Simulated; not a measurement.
# NaCoZr2F10, PBE +U: a self-consistent calculation at fixed positions

Program: an electronic-structure code (development build), plane waves with its own PAW datasets. The cell is a crystal's, with a point defect. It was generated, and needn't be a real material.

## Input

Lengths are in Å, energies in eV and positions fractional. Keys for the starting density, mixing and convergence are left out.

```yaml
crystal:
  lattice:
    - [4.390773, 3.27475, 0.192411]
    - [4.279485, -3.124644, 0.057523]
    - [3.087586, -0.082701, -6.86141]
  atoms:
    - { symbol: Na, position: [0.002263, 0.964589, 0.017343] }
    - { symbol: Co, position: [0.006627, 0.999094, 0.522726], spin: 3.0 }
    - { symbol: Zr, position: [0.527051, 0.464235, 0.791161] }
    - { symbol: Zr, position: [0.510626, 0.475579, 0.237504] }
    - { symbol: F, position: [0.511356, 0.494127, 0.490531] }
    - { symbol: F, position: [0.654471, 0.340226, 0.005043] }
    - { symbol: F, position: [0.215777, 0.25978, 0.344258] }
    - { symbol: F, position: [0.752097, 0.749753, 0.63889] }
    - { symbol: F, position: [0.261363, 0.274792, 0.910684] }
    - { symbol: F, position: [0.750894, 0.746477, 0.101805] }
    - { symbol: F, position: [0.202459, 0.81304, 0.711448] }
    - { symbol: F, position: [0.226442, 0.743321, 0.303819] }
    - { symbol: F, position: [0.764631, 0.176042, 0.312403] }
    - { symbol: F, position: [0.838632, 0.236738, 0.692275] }
kpoints:
  mp_grid: { grid: [4, 4, 3], shift: [0.0, 0.0, 0.0] }
magnetization:
  spin_polarized: true
scf:
  occupations: { method: fermi_dirac, width: 0.013 }
hamiltonian:
  pseudopotentials: { kind: paw }
  xc: pbe
  hubbard:
    sites: [{ species: Co, l: d, u_eff: 2.95 }]
    projectors: all-electron-ortho-atomic
basis:
  ecutwfc: 420
```

## Result

- Free energy: -23074.4870 eV per cell, -1648.1776 eV per atom (its zero depends on the PAW datasets)
- Energy extrapolated to zero smearing: -23074.4870 eV per cell
- Valence electrons: 120
- k-points at the start of the run: 26
- Spin: collinear
- Total spin moment of the cell: about 2.0 μB

Electrons near each atom are the smooth valence density's integral over a sphere (radii in Å: Na 1.40, Co 1.39, Zr 1.40, F 0.96). The spheres may overlap, only waves up to 11 Å⁻¹ are summed, and the values aren't ionic charges. The spin moments are the program's own, from other spheres that don't overlap.

| Atom | Electrons | Spin moment, μB |
|---|---|---|
| Na 1 | 8.63 | 0.00 |
| Co 2 | 16.65 | 2.45 |
| Zr 3 | 11.16 | -0.09 |
| Zr 4 | 11.23 | -0.05 |
| F 5 | 6.81 | -0.01 |
| F 6 | 6.96 | -0.02 |
| F 7 | 6.75 | 0.03 |
| F 8 | 6.75 | 0.02 |
| F 9 | 6.79 | 0.00 |
| F 10 | 6.76 | -0.01 |
| F 11 | 6.76 | 0.04 |
| F 12 | 6.82 | -0.01 |
| F 13 | 6.84 | 0.01 |
| F 14 | 6.83 | 0.02 |

Eigenvalues of the Hubbard occupation matrices (spin up; spin down):

- Co 2 3d: 0.99 0.99 1.00 1.00 1.00; 0.08 0.09 0.13 0.99 1.00

Long-wave Fourier components of the smooth valence density, as its integral over the cell times exp(-iG·r), in electrons:

| h k l | d, Å | Re | Im |
|---|---|---|---|
| 0 0 1 | 6.943 | -9.82 | -0.19 |
| 1 0 0 | 5.115 | 2.98 | 6.58 |
| 0 1 0 | 4.882 | -0.47 | -6.52 |
| 1 0 1 | 4.618 | -12.7 | 8.21 |
| 0 1 1 | 4.610 | -10.8 | -1.36 |
| 1 1 1 | 4.245 | -9.23 | 5.48 |
| 1 1 0 | 4.001 | 47.3 | 2.46 |
| 1 0 -1 | 3.752 | -6.80 | -0.32 |
| 0 1 -1 | 3.573 | -6.69 | -5.75 |
| 0 0 2 | 3.472 | 1.37 | -2.14 |
| 1 1 2 | 3.333 | -4.01 | 0.63 |
| 0 1 2 | 3.268 | 38.4 | -10.5 |
| 1 0 2 | 3.210 | 37.4 | -3.95 |
| 1 -1 0 | 3.196 | 37.8 | -7.79 |

This state isn't known to be the ground state.
